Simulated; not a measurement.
# Cu6Si6Dy6, PBE: a self-consistent calculation at fixed positions

Program: an electronic-structure code (development build), plane waves with its own PAW datasets. The cell is a slab in vacuum. It was generated, and needn't be a real material.

## Input

Lengths are in Å, energies in eV and positions fractional. Keys for the starting density, mixing and convergence are left out.

```yaml
crystal:
  lattice:
    - [4.193501, 0.0, 0.0]
    - [-0.016907, -7.49918, 0.0]
    - [0.0, 0.0, 20.998941]
  atoms:
    - { symbol: Cu, position: [0.57602, 0.254719, 0.083642] }
    - { symbol: Cu, position: [0.093521, 0.242312, 0.258086] }
    - { symbol: Cu, position: [0.567223, 0.257876, 0.438493] }
    - { symbol: Cu, position: [0.063402, 0.768462, 0.144318] }
    - { symbol: Cu, position: [0.580528, 0.745708, 0.315966] }
    - { symbol: Cu, position: [0.103295, 0.75471, 0.489818] }
    - { symbol: Si, position: [0.588914, 0.763203, 0.086356] }
    - { symbol: Si, position: [0.065567, 0.74756, 0.258939] }
    - { symbol: Si, position: [0.585359, 0.745014, 0.430553] }
    - { symbol: Si, position: [0.11675, 0.260981, 0.146417] }
    - { symbol: Si, position: [0.597749, 0.251218, 0.322457] }
    - { symbol: Si, position: [0.1026, 0.248636, 0.489291] }
    - { symbol: Dy, position: [0.108735, 0.997979, 0.027035] }
    - { symbol: Dy, position: [0.593017, 0.000756, 0.1968] }
    - { symbol: Dy, position: [0.073498, 0.996568, 0.374965] }
    - { symbol: Dy, position: [0.07999, 0.513232, 0.027701] }
    - { symbol: Dy, position: [0.59552, 0.494953, 0.20441] }
    - { symbol: Dy, position: [0.080252, 0.497737, 0.37172] }
kpoints:
  mp_grid: { grid: [4, 3, 1], shift: [0.5, 0.5, 0.0] }
magnetization:
  spin_polarized: false
scf:
  occupations: { method: fermi_dirac }
  lower_state_search: "off"
hamiltonian:
  pseudopotentials: { kind: paw }
  xc: pbe
basis:
  ecutwfc: 420
```

## Result

- Free energy: -107180.3224 eV per cell, -5954.4624 eV per atom (its zero depends on the PAW datasets)
- Energy extrapolated to zero smearing: -107177.9189 eV per cell
- Valence electrons: 258
- k-points at the start of the run: 6
- Spin: not polarised

Electrons near each atom are the smooth valence density's integral over a sphere (radii in Å: Cu 1.40, Si 1.40, Dy 1.40). The spheres may overlap, only waves up to 11 Å⁻¹ are summed, and the values aren't ionic charges.

| Atom | Electrons |
|---|---|
| Cu 1 | 18.53 |
| Cu 2 | 18.68 |
| Cu 3 | 18.64 |
| Cu 4 | 18.73 |
| Cu 5 | 18.72 |
| Cu 6 | 18.28 |
| Si 7 | 3.37 |
| Si 8 | 3.43 |
| Si 9 | 3.27 |
| Si 10 | 3.43 |
| Si 11 | 3.37 |
| Si 12 | 3.07 |
| Dy 13 | 17.85 |
| Dy 14 | 17.90 |
| Dy 15 | 17.91 |
| Dy 16 | 17.85 |
| Dy 17 | 17.90 |
| Dy 18 | 17.92 |

Long-wave Fourier components of the smooth valence density, as the integral over the cell of the density times exp(-iG·r), in electrons:

| h k l | d, Å | Re | Im |
|---|---|---|---|
| 0 0 1 | 20.999 | 2.68 | -156 |
| 0 0 2 | 10.499 | 10.3 | -0.54 |
| 0 1 0 | 7.499 | 1.55 | 1.03 |
| 0 1 1 | 7.062 | 0.41 | -9.16 |
| 0 1 -1 | 7.062 | 3.76 | -7.64 |
| 0 0 3 | 7.000 | 3.66 | -47.2 |
| 0 1 2 | 6.103 | 1.13 | -4.13 |
| 0 1 -2 | 6.103 | 0.09 | 3.29 |
| 0 0 4 | 5.250 | 11.9 | 1.93 |
| 0 1 3 | 5.117 | -12.4 | -9.44 |
| 0 1 -3 | 5.117 | 4.10 | -6.27 |
| 0 1 4 | 4.301 | 1.91 | -3.42 |
| 0 1 -4 | 4.301 | -7.51 | -9.48 |
| 0 0 5 | 4.200 | 20.4 | -23.8 |

This state isn't known to be the ground state. Spin polarisation was switched off, and a magnetic state may lie much lower.
